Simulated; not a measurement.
# Sb3, a composed functional: a self-consistent calculation at fixed positions

Program: an electronic-structure code (development build), plane waves with its own PAW datasets. The cell is a known structure type with other elements put in, then strained and with its atoms displaced. It was generated, and needn't be a real material.

## Input

Lengths are in Å, energies in eV and positions fractional. Keys for the starting density, mixing and convergence are left out.

```yaml
crystal:
  lattice:
    - [4.259536, 0.007645, 0.001065]
    - [-2.123147, 3.672358, -0.007595]
    - [0.001417, -0.010848, 5.661141]
  atoms:
    - { symbol: Sb, position: [0.29436, 0.010411, 0.331935] }
    - { symbol: Sb, position: [0.007156, 0.258866, 0.668585] }
    - { symbol: Sb, position: [0.764256, 0.747429, 0.99189] }
kpoints:
  mp_grid: { grid: [3, 3, 2], shift: [0, 0, 0] }
magnetization:
  spin_polarized: false
scf:
  occupations: { method: fermi_dirac }
hamiltonian:
  pseudopotentials: { kind: paw }
  xc:
    exchange: pbe
    correlation: pbe
    exx: { coeff: 0.228, omega: 0.148 }
basis:
  ecutwfc: 420
```

## Result

The hybrid ran on the mesh above. Its free energy and density were then corrected to a 5×5×3 mesh, by adding the change that a PBE run showed between the two meshes.

- Free energy: -19463.8546 eV per cell, -6487.9515 eV per atom (its zero depends on the PAW datasets)
- Valence electrons: 45
- k-points at the start of the run: 10
- Spin: not polarised

Electrons near each atom are the smooth valence density's integral over a sphere (radii in Å: Sb 1.40). The spheres may overlap, only waves up to 11 Å⁻¹ are summed, and the values aren't ionic charges.

| Atom | Electrons |
|---|---|
| Sb 1 | 13.06 |
| Sb 2 | 13.11 |
| Sb 3 | 13.11 |

Long-wave Fourier components of the smooth valence density, as its integral over the cell times exp(-iG·r), in electrons:

| h k l | d, Å | Re | Im |
|---|---|---|---|
| 0 0 1 | 5.661 | 0.21 | 0.66 |
| 1 0 0 | 3.691 | 8.33 | -0.10 |
| 1 -1 0 | 3.680 | 7.89 | -0.85 |
| 0 1 0 | 3.676 | 9.43 | -0.65 |
| 1 0 -1 | 3.094 | 5.27 | 3.37 |
| 1 0 1 | 3.090 | -10.1 | 23.6 |
| 1 -1 1 | 3.089 | -5.53 | 1.00 |
| 0 1 -1 | 3.088 | -11.3 | 22.0 |
| 1 -1 -1 | 3.082 | 25.5 | -3.07 |
| 0 1 1 | 3.078 | 2.54 | 5.42 |
| 0 0 2 | 2.831 | -0.34 | 0.88 |
| 1 0 -2 | 2.248 | -6.50 | 17.3 |
| 0 1 -2 | 2.247 | 2.63 | 4.29 |
| 1 -1 2 | 2.246 | 18.7 | -1.28 |

This state isn't known to be the ground state.
